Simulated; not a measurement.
# Si4, LDA: a self-consistent calculation at fixed positions

Program: an electronic-structure code (development build), plane waves with its own PAW datasets. The cell is disordered. It was generated, and needn't be a real material.

## Input

Lengths are in Å, energies in eV and positions fractional. Keys for the starting density, mixing and convergence are left out.

```yaml
crystal:
  lattice:
    - [4.528456, 0.066747, 0.467515]
    - [0.504344, 4.036527, 0.476561]
    - [-0.562046, 0.219939, 4.746711]
  atoms:
    - { symbol: Si, position: [0.035272, 0.428858, 0.485477] }
    - { symbol: Si, position: [0.591375, 0.003811, 0.576292] }
    - { symbol: Si, position: [0.246003, 0.927821, 0.097689] }
    - { symbol: Si, position: [0.701094, 0.416231, 0.98252] }
kpoints:
  mp_grid: { grid: [4, 5, 4], shift: [0.0, 0.0, 0.5] }
magnetization:
  spin_polarized: false
scf:
  occupations: { method: gaussian, width: 0.0645 }
  lower_state_search: "off"
hamiltonian:
  pseudopotentials: { kind: paw }
  xc: lda
basis:
  ecutwfc: 420
```

## Result

- Free energy: -2431.1717 eV per cell, -607.7929 eV per atom (its zero depends on the PAW datasets)
- Energy extrapolated to zero smearing: -2431.1690 eV per cell
- Valence electrons: 16
- k-points at the start of the run: 40
- Spin: not polarised

Electrons near each atom are the smooth valence density's integral over a sphere (radii in Å: Si 1.40). The spheres may overlap, only waves up to 11 Å⁻¹ are summed, and the values aren't ionic charges.

| Atom | Electrons |
|---|---|
| Si 1 | 2.88 |
| Si 2 | 2.90 |
| Si 3 | 2.83 |
| Si 4 | 2.89 |

Long-wave Fourier components of the smooth valence density, as its integral over the cell times exp(-iG·r), in electrons:

| h k l | d, Å | Re | Im |
|---|---|---|---|
| 0 0 1 | 4.730 | -0.17 | -0.23 |
| 1 0 0 | 4.499 | -0.32 | 0.62 |
| 0 1 0 | 4.004 | 0.24 | -0.98 |
| 1 0 -1 | 3.322 | 0.59 | 0.52 |
| 0 1 1 | 3.311 | 0.21 | 0.32 |
| 1 1 0 | 3.247 | -0.75 | -1.51 |
| 1 0 1 | 3.202 | -1.76 | -0.79 |
| 0 1 -1 | 2.852 | -0.36 | 0.31 |
| 1 1 1 | 2.805 | 1.65 | -1.69 |
| 1 -1 0 | 2.787 | -1.76 | -0.56 |
| 1 1 -1 | 2.566 | 1.90 | -0.64 |
| 1 -1 -1 | 2.547 | 0.82 | -1.37 |
| 0 0 2 | 2.365 | 0.93 | -0.44 |
| 1 -1 1 | 2.278 | 0.11 | -0.68 |

This state isn't known to be the ground state.
